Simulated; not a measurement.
# Cu5Sr, a composed functional: a self-consistent calculation at fixed positions

Program: an electronic-structure code (development build), plane waves with its own PAW datasets. The cell is a known structure type with other elements put in, then strained and with its atoms displaced. It was generated, and needn't be a real material.

## Input

Lengths are in Å, energies in eV and positions fractional. Keys for the starting density, mixing and convergence are left out.

```yaml
crystal:
  lattice:
    - [2.531981, 4.325915, 0.030845]
    - [-2.500835, 4.307933, -0.018721]
    - [0.040944, 0.005782, 4.187813]
  atoms:
    - { symbol: Cu, position: [0.337622, 0.370699, 0.997622] }
    - { symbol: Cu, position: [0.668358, 0.641213, 0.958539] }
    - { symbol: Cu, position: [0.504874, 0.501767, 0.507578] }
    - { symbol: Cu, position: [0.480817, 0.006921, 0.498045] }
    - { symbol: Cu, position: [0.991726, 0.489027, 0.509229] }
    - { symbol: Sr, position: [0.010868, 0.99777, 0.031983] }
kpoints:
  mp_grid: { grid: [4, 4, 4], shift: [0.5, 0.5, 0.5] }
magnetization:
  spin_polarized: false
scf:
  occupations: { method: fermi_dirac }
  lower_state_search: "off"
hamiltonian:
  pseudopotentials: { kind: paw }
  xc: { exchange: r2scan, correlation: pbe }
basis:
  ecutwfc: 500
```

## Result

- Free energy: -36707.4444 eV per cell, -6117.9074 eV per atom (its zero depends on the PAW datasets)
- Energy extrapolated to zero smearing: -36707.4003 eV per cell
- Valence electrons: 105
- k-points at the start of the run: 32
- Spin: not polarised

Electrons near each atom are the smooth valence density's integral over a sphere (radii in Å: Cu 1.40, Sr 1.40). The spheres may overlap, only waves up to 11 Å⁻¹ are summed, and the values aren't ionic charges.

| Atom | Electrons |
|---|---|
| Cu 1 | 18.75 |
| Cu 2 | 18.77 |
| Cu 3 | 18.89 |
| Cu 4 | 18.73 |
| Cu 5 | 18.80 |
| Sr 6 | 8.20 |

Long-wave Fourier components of the smooth valence density, as the integral over the cell of the density times exp(-iG·r), in electrons:

| h k l | d, Å | Re | Im |
|---|---|---|---|
| 1 0 0 | 4.361 | -26.8 | -0.77 |
| 0 1 0 | 4.334 | -31.9 | -0.78 |
| 1 1 0 | 4.317 | -20.2 | -3.76 |
| 0 0 1 | 4.187 | -10.6 | 4.74 |
| 1 0 1 | 3.049 | 1.30 | -2.49 |
| 0 1 -1 | 3.035 | 2.88 | 7.10 |
| 1 1 1 | 3.010 | 13.5 | 1.91 |
| 1 1 -1 | 3.002 | 6.72 | 6.55 |
| 1 0 -1 | 2.993 | 7.73 | 2.64 |
| 0 1 1 | 2.988 | -2.60 | -3.28 |
| 1 -1 0 | 2.516 | 16.6 | -2.01 |
| 2 1 0 | 2.506 | 16.2 | -1.09 |
| 1 2 0 | 2.490 | 14.4 | 0.34 |
| 2 0 0 | 2.180 | 27.0 | 3.48 |

This state isn't known to be the ground state.
